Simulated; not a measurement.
# Na4Zr2S6, r2SCAN: a self-consistent calculation at fixed positions

Program: an electronic-structure code (development build), plane waves with its own PAW datasets. The cell is a known structure type with other elements put in, at an estimated volume. It was generated, and needn't be a real material.

## Input

Lengths are in Å, energies in eV and positions fractional. Keys for the starting density, mixing and convergence are left out.

```yaml
crystal:
  lattice:
    - [6.585184, 0.0, 0.0]
    - [3.292592, -5.710329, 0.0]
    - [2.22506, 0.0, -6.532341]
  atoms:
    - { symbol: Na, position: [0.0, 0.0, 0.0] }
    - { symbol: Na, position: [0.1571, 0.6858, 0.5] }
    - { symbol: Na, position: [0.8429, 0.3142, 0.5] }
    - { symbol: Zr, position: [0.66845, 0.6631, 0.0] }
    - { symbol: Zr, position: [0.33155, 0.3369, 0.0] }
    - { symbol: Na, position: [0.5, 0.0, 0.5] }
    - { symbol: S, position: [0.92427, 0.6392, 0.22441] }
    - { symbol: S, position: [0.43653, 0.6392, 0.77559] }
    - { symbol: S, position: [0.07573, 0.3608, 0.77559] }
    - { symbol: S, position: [0.56347, 0.3608, 0.22441] }
    - { symbol: S, position: [0.28513, 0.0, 0.22275] }
    - { symbol: S, position: [0.71487, 0.0, 0.77725] }
kpoints:
  mp_grid: { grid: [4, 3, 3], shift: [0.5, 0.5, 0.0] }
magnetization:
  spin_polarized: false
scf:
  occupations: { method: fermi_dirac }
  lower_state_search: "off"
hamiltonian:
  pseudopotentials: { kind: paw }
  xc: r2scan
basis:
  ecutwfc: 500
```

## Result

- Free energy: -19800.0018 eV per cell, -1650.0001 eV per atom (its zero depends on the PAW datasets)
- Energy extrapolated to zero smearing: -19800.0018 eV per cell
- Valence electrons: 96
- k-points at the start of the run: 18
- Spin: not polarised

Electrons near each atom are the smooth valence density's integral over a sphere (radii in Å: Na 1.40, Zr 1.40, S 1.32). The spheres may overlap, only waves up to 11 Å⁻¹ are summed, and the values aren't ionic charges.

| Atom | Electrons |
|---|---|
| Na 1 | 8.37 |
| Na 2 | 8.30 |
| Na 3 | 8.30 |
| Zr 4 | 9.91 |
| Zr 5 | 9.91 |
| Na 6 | 8.30 |
| S 7 | 5.46 |
| S 8 | 5.46 |
| S 9 | 5.46 |
| S 10 | 5.46 |
| S 11 | 5.47 |
| S 12 | 5.47 |

Long-wave Fourier components of the smooth valence density, as its integral over the cell times exp(-iG·r), in electrons:

| h k l | d, Å | Re | Im |
|---|---|---|---|
| 0 0 1 | 6.532 | 8.51 | 0.00 |
| 0 1 0 | 5.710 | -2.79 | 0.00 |
| 1 0 0 | 5.471 | -2.67 | 0.00 |
| 1 1 0 | 5.471 | -2.67 | 0.00 |
| 1 0 1 | 4.939 | -3.08 | 0.00 |
| 1 1 1 | 4.939 | -3.08 | 0.00 |
| 0 1 1 | 4.299 | -2.65 | 0.00 |
| 0 1 -1 | 4.299 | -2.65 | 0.00 |
| 1 0 -1 | 3.709 | 0.14 | 0.00 |
| 1 1 -1 | 3.709 | 0.14 | 0.00 |
| 0 0 2 | 3.266 | 22.7 | 0.00 |
| 2 1 1 | 3.249 | -2.40 | 0.00 |
| 1 2 0 | 3.249 | -1.81 | 0.00 |
| 1 -1 0 | 3.249 | -1.81 | 0.00 |

This state isn't known to be the ground state.
